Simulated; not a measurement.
# TmH2Cu5Zr, a composed functional: a self-consistent calculation at fixed positions

Program: an electronic-structure code (development build), plane waves with its own PAW datasets. The cell is a stack of two films. It was generated, and needn't be a real material.

## Input

Lengths are in Å, energies in eV and positions fractional. Keys for the starting density, mixing and convergence are left out.

```yaml
crystal:
  lattice:
    - [4.119543, -0.039333, -0.045182]
    - [2.025708, 3.60297, -0.002663]
    - [-0.08466, 0.043117, 7.946545]
  atoms:
    - { symbol: Tm, position: [0.041632, 0.182901, 0.135365] }
    - { symbol: H, position: [0.379407, 0.520252, 0.200236] }
    - { symbol: H, position: [0.705368, 0.901064, 0.069372] }
    - { symbol: Cu, position: [0.334775, 0.24083, 0.857912] }
    - { symbol: Cu, position: [0.503676, 0.444553, 0.446619] }
    - { symbol: Cu, position: [0.514249, 0.909622, 0.441628] }
    - { symbol: Cu, position: [0.995386, 0.403985, 0.444252] }
    - { symbol: Cu, position: [0.680194, 0.582386, 0.762263] }
    - { symbol: Zr, position: [0.025313, 0.880654, 0.694162] }
kpoints:
  mp_grid: { grid: [5, 5, 3], shift: [0.5, 0.5, 0.0] }
magnetization:
  spin_polarized: false
scf:
  occupations: { method: fermi_dirac }
  lower_state_search: "off"
hamiltonian:
  pseudopotentials: { kind: paw }
  xc: { exchange: { rpw86: 0.58, pbe: 0.42 }, correlation: pbe }
basis:
  ecutwfc: 420
```

## Result

- Free energy: -50392.8346 eV per cell, -5599.2038 eV per atom (its zero depends on the PAW datasets)
- Energy extrapolated to zero smearing: -50392.6063 eV per cell
- Valence electrons: 132
- k-points at the start of the run: 38
- Spin: not polarised

Electrons near each atom are the smooth valence density's integral over a sphere (radii in Å: Tm 1.40, H 0.66, Cu 1.40, Zr 1.40). The spheres may overlap, only waves up to 11 Å⁻¹ are summed, and the values aren't ionic charges.

| Atom | Electrons |
|---|---|
| Tm 1 | 20.90 |
| H 2 | 0.62 |
| H 3 | 0.61 |
| Cu 4 | 18.72 |
| Cu 5 | 19.97 |
| Cu 6 | 19.73 |
| Cu 7 | 19.83 |
| Cu 8 | 19.02 |
| Zr 9 | 10.24 |

Long-wave Fourier components of the smooth valence density, as its integral over the cell times exp(-iG·r), in electrons:

| h k l | d, Å | Re | Im |
|---|---|---|---|
| 0 0 1 | 7.945 | -26.8 | 6.12 |
| 0 0 2 | 3.972 | 9.19 | 25.5 |
| 0 1 0 | 3.622 | -15.0 | -24.1 |
| 1 0 0 | 3.609 | -7.26 | -2.51 |
| 1 1 0 | 3.552 | -18.2 | -31.9 |
| 1 0 -1 | 3.316 | 22.0 | 1.47 |
| 0 1 1 | 3.309 | 3.22 | -22.9 |
| 0 1 -1 | 3.283 | 28.5 | -6.35 |
| 1 1 -1 | 3.259 | 10.8 | 6.72 |
| 1 0 1 | 3.257 | 11.6 | -23.6 |
| 1 1 1 | 3.226 | -7.75 | -2.56 |
| 1 0 -2 | 2.704 | -13.1 | 27.2 |
| 0 1 2 | 2.691 | 3.39 | -25.8 |
| 1 1 -2 | 2.665 | 1.29 | 28.6 |

This state isn't known to be the ground state.
